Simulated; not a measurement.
# F3La, a composed functional: a self-consistent calculation at fixed positions

Program: an electronic-structure code (development build), plane waves with its own PAW datasets. The cell is disordered. It was generated, and needn't be a real material.

## Input

Lengths are in Å, energies in eV and positions fractional. Keys for the starting density, mixing and convergence are left out.

```yaml
crystal:
  lattice:
    - [3.359904, 0.299956, -0.483008]
    - [0.053247, 4.026394, -0.543557]
    - [0.039655, 0.416384, 3.720534]
  atoms:
    - { symbol: F, position: [0.068312, 0.869679, 0.229138] }
    - { symbol: F, position: [0.769494, 0.563615, 0.405122] }
    - { symbol: La, position: [0.538857, 0.093281, 0.723567] }
    - { symbol: F, position: [0.216531, 0.493592, 0.157582] }
kpoints:
  mp_grid: { grid: [5, 5, 5], shift: [0.5, 0.0, 0.5] }
magnetization:
  spin_polarized: false
scf:
  occupations: { method: fermi_dirac }
  lower_state_search: "off"
hamiltonian:
  pseudopotentials: { kind: paw }
  xc:
    exchange: { pbe: { weight: 1.0, kappa: 0.939, mu: 0.1228 } }
    correlation: pbesol
basis:
  ecutwfc: 420
```

## Result

- Free energy: -8562.1870 eV per cell, -2140.5467 eV per atom (its zero depends on the PAW datasets)
- Energy extrapolated to zero smearing: -8562.1765 eV per cell
- Valence electrons: 32
- k-points at the start of the run: 63
- Spin: not polarised

Electrons near each atom are the smooth valence density's integral over a sphere (radii in Å: F 0.96, La 1.40). The spheres may overlap, only waves up to 11 Å⁻¹ are summed, and the values aren't ionic charges.

| Atom | Electrons |
|---|---|
| F 1 | 6.79 |
| F 2 | 6.73 |
| La 3 | 8.13 |
| F 4 | 6.78 |

Long-wave Fourier components of the smooth valence density, as its integral over the cell times exp(-iG·r), in electrons:

| h k l | d, Å | Re | Im |
|---|---|---|---|
| 0 1 0 | 4.034 | -2.71 | 3.20 |
| 0 0 1 | 3.716 | -1.82 | -9.01 |
| 1 0 0 | 3.360 | 2.47 | -1.13 |
| 0 1 -1 | 2.745 | -5.36 | -7.32 |
| 1 1 0 | 2.745 | -1.44 | 4.94 |
| 0 1 1 | 2.722 | 7.53 | 5.13 |
| 1 0 -1 | 2.654 | 5.40 | 1.43 |
| 1 -1 0 | 2.444 | -0.33 | -5.31 |
| 1 0 1 | 2.357 | -2.71 | -14.4 |
| 1 1 -1 | 2.325 | 0.66 | 9.36 |
| 1 -1 -1 | 2.123 | 1.27 | 8.49 |
| 1 1 1 | 2.107 | 3.41 | 2.27 |
| 0 2 0 | 2.017 | 7.23 | 0.14 |
| 1 -1 1 | 1.970 | -2.91 | 2.17 |

This state isn't known to be the ground state.
